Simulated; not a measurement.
# Se2O4Gd4, r2SCAN: a self-consistent calculation at fixed positions

Program: an electronic-structure code (development build), plane waves with its own PAW datasets. The cell is disordered. It was generated, and needn't be a real material.

## Input

Lengths are in Å, energies in eV and positions fractional. Keys for the starting density, mixing and convergence are left out.

```yaml
crystal:
  lattice:
    - [4.448857, -0.752944, -0.570956]
    - [0.674956, 6.568463, -0.611775]
    - [2.448498, -2.262363, 6.659462]
  atoms:
    - { symbol: Se, position: [0.621653, 0.776764, 0.229881] }
    - { symbol: Se, position: [0.758539, 0.571256, 0.832369] }
    - { symbol: O, position: [0.752473, 0.106482, 0.817853] }
    - { symbol: O, position: [0.780428, 0.31894, 0.555755] }
    - { symbol: O, position: [0.689132, 0.275457, 0.160408] }
    - { symbol: O, position: [0.016591, 0.847339, 0.825275] }
    - { symbol: Gd, position: [0.160457, 0.043262, 0.193466] }
    - { symbol: Gd, position: [0.167053, 0.49108, 0.06776] }
    - { symbol: Gd, position: [0.349209, 0.530211, 0.504424] }
    - { symbol: Gd, position: [0.325232, 0.076857, 0.625214] }
kpoints:
  mp_grid: { grid: [4, 3, 3], shift: [0.5, 0.0, 0.5] }
magnetization:
  spin_polarized: false
scf:
  occupations: { method: fermi_dirac }
  lower_state_search: standard
hamiltonian:
  pseudopotentials: { kind: paw }
  xc: r2scan
total_charge: 1
basis:
  ecutwfc: 500
```

## Result

- Free energy: -50597.2713 eV per cell, -5059.7271 eV per atom (its zero depends on the PAW datasets)
- Energy extrapolated to zero smearing: -50597.0299 eV per cell
- Valence electrons: 127
- k-points at the start of the run: 18
- Spin: not polarised

Electrons near each atom are the smooth valence density's integral over a sphere (radii in Å: Se 1.40, O 0.95, Gd 1.40). The spheres may overlap, only waves up to 11 Å⁻¹ are summed, and the values aren't ionic charges.

| Atom | Electrons |
|---|---|
| Se 1 | 15.19 |
| Se 2 | 14.92 |
| O 3 | 5.35 |
| O 4 | 5.51 |
| O 5 | 5.45 |
| O 6 | 5.45 |
| Gd 7 | 15.69 |
| Gd 8 | 15.79 |
| Gd 9 | 15.74 |
| Gd 10 | 15.72 |

Long-wave Fourier components of the smooth valence density, as its integral over the cell times exp(-iG·r), in electrons:

| h k l | d, Å | Re | Im |
|---|---|---|---|
| 0 0 1 | 6.741 | 4.84 | -4.09 |
| 0 1 0 | 6.207 | -8.05 | 1.52 |
| 0 1 -1 | 5.652 | -9.64 | 12.0 |
| 1 0 0 | 4.388 | -4.74 | -8.45 |
| 1 0 1 | 4.207 | 9.26 | 14.9 |
| 0 1 1 | 3.933 | 1.10 | 2.27 |
| 1 -1 1 | 3.810 | 21.8 | -7.81 |
| 1 1 0 | 3.656 | -4.18 | -12.1 |
| 0 1 -2 | 3.521 | -12.5 | -0.64 |
| 1 -1 0 | 3.514 | 9.89 | -3.47 |
| 0 0 2 | 3.370 | -11.5 | -21.3 |
| 1 0 -1 | 3.308 | 26.4 | 7.25 |
| 0 2 -1 | 3.288 | -12.6 | -7.01 |
| 1 1 1 | 3.227 | -13.0 | 2.65 |

This state isn't known to be the ground state.
